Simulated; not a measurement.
# MgTeCo2O2, r2SCAN: a self-consistent calculation at fixed positions

Program: an electronic-structure code (development build), plane waves with its own PAW datasets. The cell is a crystal's, with a point defect. It was generated, and needn't be a real material.

## Input

Lengths are in Å, energies in eV and positions fractional. Keys for the starting density, mixing and convergence are left out.

```yaml
crystal:
  lattice:
    - [3.659977, 0.062527, 0.038037]
    - [0.062527, 3.627263, 0.015734]
    - [0.071115, 0.029417, 6.591917]
  atoms:
    - { symbol: Mg, position: [0.007012, 0.500295, 0.628077] }
    - { symbol: Te, position: [0.511192, 0.993569, 0.362898] }
    - { symbol: Co, position: [0.997179, 0.508778, 0.168172] }
    - { symbol: Co, position: [0.498418, 0.986178, 0.830715] }
    - { symbol: O, position: [0.007879, 0.998771, 0.998244] }
    - { symbol: O, position: [0.513109, 0.503823, 0.009317] }
kpoints:
  mp_grid: { grid: [5, 5, 3], shift: [0.0, 0.0, 0.5] }
magnetization:
  spin_polarized: false
scf:
  occupations: { method: fermi_dirac, width: 0.0872 }
  lower_state_search: "off"
hamiltonian:
  pseudopotentials: { kind: paw }
  xc: r2scan
total_charge: -2
basis:
  ecutwfc: 500
```

## Result

- Free energy: -20293.8202 eV per cell, -3382.3034 eV per atom (its zero depends on the PAW datasets)
- Energy extrapolated to zero smearing: -20293.7570 eV per cell
- Valence electrons: 74
- k-points at the start of the run: 38
- Spin: not polarised

Electrons near each atom are the smooth valence density's integral over a sphere (radii in Å: Mg 1.40, Te 1.40, Co 1.39, O 0.95). The spheres may overlap, only waves up to 11 Å⁻¹ are summed, and the values aren't ionic charges.

| Atom | Electrons |
|---|---|
| Mg 1 | 9.02 |
| Te 2 | 14.36 |
| Co 3 | 16.81 |
| Co 4 | 16.70 |
| O 5 | 5.66 |
| O 6 | 5.66 |

Long-wave Fourier components of the smooth valence density, as its integral over the cell times exp(-iG·r), in electrons:

| h k l | d, Å | Re | Im |
|---|---|---|---|
| 0 0 1 | 6.591 | 11.4 | -4.34 |
| 1 0 0 | 3.658 | -3.29 | 0.70 |
| 0 1 0 | 3.626 | 3.22 | 2.57 |
| 0 0 2 | 3.295 | -6.32 | 2.14 |
| 1 0 1 | 3.227 | 2.67 | -9.84 |
| 0 1 1 | 3.188 | -1.58 | 11.1 |
| 1 0 -1 | 3.170 | 0.39 | 9.76 |
| 0 1 -1 | 3.166 | -1.40 | -9.57 |
| 1 1 0 | 2.620 | -30.2 | -0.76 |
| 1 -1 0 | 2.532 | -29.4 | 0.72 |
| 1 0 2 | 2.474 | 0.57 | -32.7 |
| 1 1 1 | 2.453 | 7.39 | -0.15 |
| 0 1 2 | 2.449 | -1.58 | 32.7 |
| 0 1 -2 | 2.429 | -0.43 | -34.1 |

This state isn't known to be the ground state.
